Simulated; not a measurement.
# W2Os3B5, HSE06: a self-consistent calculation at fixed positions

Program: an electronic-structure code (development build), plane waves with its own PAW datasets. The cell is a known structure type with other elements put in, then strained and with its atoms displaced. It was generated, and needn't be a real material.

## Input

Lengths are in Å, energies in eV and positions fractional. Keys for the starting density, mixing and convergence are left out.

```yaml
crystal:
  lattice:
    - [0.009142, 3.757162, -0.021881]
    - [0.59511, -1.905679, 4.861656]
    - [6.300536, -1.863692, -0.008393]
  atoms:
    - { symbol: W, position: [0.059653, 0.468781, 0.233289] }
    - { symbol: W, position: [0.408224, 0.560424, 0.771551] }
    - { symbol: Os, position: [0.870164, 0.865046, 0.403343] }
    - { symbol: Os, position: [0.620566, 0.130438, 0.622361] }
    - { symbol: B, position: [0.46853, 0.085842, 0.884633] }
    - { symbol: B, position: [0.545649, 0.929104, 0.115998] }
    - { symbol: Os, position: [0.031575, 0.971684, 0.020064] }
    - { symbol: B, position: [0.784616, 0.478827, 0.512289] }
    - { symbol: B, position: [0.362082, 0.948965, 0.343268] }
    - { symbol: B, position: [0.093119, 0.991105, 0.711077] }
kpoints:
  mp_grid: { grid: [3, 2, 2], shift: [0, 0, 0] }
magnetization:
  spin_polarized: false
scf:
  occupations: { method: fermi_dirac }
hamiltonian:
  pseudopotentials: { kind: paw }
  xc: hse06
basis:
  ecutwfc: 420
```

## Result

The hybrid ran on the mesh above. Its free energy and density were then corrected to a 5×4×3 mesh, by adding the change that a PBE run showed between the two meshes.

- Free energy: -55701.0265 eV per cell, -5570.1026 eV per atom (its zero depends on the PAW datasets)
- Valence electrons: 91
- k-points at the start of the run: 8
- Spin: not polarised

Electrons near each atom are the smooth valence density's integral over a sphere (radii in Å: W 1.40, Os 1.40, B 1.15). The spheres may overlap, only waves up to 11 Å⁻¹ are summed, and the values aren't ionic charges.

| Atom | Electrons |
|---|---|
| W 1 | 12.08 |
| W 2 | 12.05 |
| Os 3 | 16.06 |
| Os 4 | 16.11 |
| B 5 | 4.29 |
| B 6 | 4.10 |
| Os 7 | 15.92 |
| B 8 | 3.84 |
| B 9 | 3.89 |
| B 10 | 3.86 |

Long-wave Fourier components of the smooth valence density, as its integral over the cell times exp(-iG·r), in electrons:

| h k l | d, Å | Re | Im |
|---|---|---|---|
| 0 0 1 | 6.260 | -5.46 | 0.47 |
| 0 1 0 | 4.852 | 15.2 | 4.72 |
| 0 1 1 | 4.079 | 7.77 | 1.43 |
| 0 1 -1 | 3.630 | -6.87 | 0.66 |
| 1 -1 -1 | 3.420 | 8.12 | 0.67 |
| 1 0 0 | 3.405 | 7.80 | 4.51 |
| 1 -1 0 | 3.354 | 4.19 | 2.90 |
| 1 0 -1 | 3.320 | 5.97 | 7.81 |
| 0 0 2 | 3.130 | -1.84 | -2.05 |
| 0 1 2 | 2.787 | 8.04 | -0.28 |
| 1 0 1 | 2.744 | 6.27 | -30.0 |
| 1 -1 -2 | 2.741 | 10.6 | -26.6 |
| 1 -1 1 | 2.641 | 5.32 | -0.40 |
| 1 0 -2 | 2.615 | 6.65 | 2.81 |

This state isn't known to be the ground state.
